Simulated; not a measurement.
# Au2Ba2Sb, PBEsol: a self-consistent calculation at fixed positions

Program: an electronic-structure code (development build), plane waves with its own PAW datasets. The cell is a crystal's, with a point defect. It was generated, and needn't be a real material.

## Input

Lengths are in Å, energies in eV and positions fractional. Keys for the starting density, mixing and convergence are left out.

```yaml
crystal:
  lattice:
    - [4.830698, 0.013624, -0.032366]
    - [-2.40355, 4.153035, 0.006467]
    - [-0.063409, -0.021979, 9.365752]
  atoms:
    - { symbol: Au, position: [0.945138, 0.017297, 0.994854] }
    - { symbol: Au, position: [0.987046, 0.980312, 0.483735] }
    - { symbol: Ba, position: [0.31547, 0.642782, 0.240343] }
    - { symbol: Ba, position: [0.647462, 0.338125, 0.774566] }
    - { symbol: Sb, position: [0.34614, 0.700749, 0.734527] }
kpoints:
  mp_grid: { grid: [4, 4, 2], shift: [0.5, 0.0, 0.5] }
magnetization:
  spin_polarized: false
scf:
  occupations: { method: fermi_dirac }
  lower_state_search: "off"
hamiltonian:
  pseudopotentials: { kind: paw }
  xc: pbesol
basis:
  ecutwfc: 420
```

## Result

- Free energy: -44146.8023 eV per cell, -8829.3605 eV per atom (its zero depends on the PAW datasets)
- Energy extrapolated to zero smearing: -44146.7506 eV per cell
- Valence electrons: 73
- k-points at the start of the run: 16
- Spin: not polarised

Electrons near each atom are the smooth valence density's integral over a sphere (radii in Å: Au 1.40, Ba 1.40, Sb 1.40). The spheres may overlap, only waves up to 11 Å⁻¹ are summed, and the values aren't ionic charges.

| Atom | Electrons |
|---|---|
| Au 1 | 17.73 |
| Au 2 | 17.68 |
| Ba 3 | 7.28 |
| Ba 4 | 7.61 |
| Sb 5 | 13.31 |

Long-wave Fourier components of the smooth valence density, as its integral over the cell times exp(-iG·r), in electrons:

| h k l | d, Å | Re | Im |
|---|---|---|---|
| 0 0 1 | 9.365 | 0.56 | 12.8 |
| 0 0 2 | 4.683 | 7.27 | 3.09 |
| 1 0 0 | 4.188 | 16.9 | -3.65 |
| 1 -1 0 | 4.167 | 16.7 | 14.4 |
| 0 1 0 | 4.160 | 19.7 | 10.5 |
| 1 0 -1 | 3.843 | -0.98 | 12.9 |
| 1 -1 -1 | 3.820 | -1.39 | 12.6 |
| 0 1 -1 | 3.808 | 1.71 | -0.78 |
| 1 0 1 | 3.803 | -0.36 | -3.33 |
| 0 1 1 | 3.795 | -2.09 | -8.42 |
| 1 -1 1 | 3.794 | -0.90 | -1.57 |
| 1 0 -2 | 3.143 | 35.3 | 9.34 |
| 1 -1 -2 | 3.127 | 28.6 | -6.29 |
| 0 0 3 | 3.122 | 0.81 | -11.3 |

This state isn't known to be the ground state.
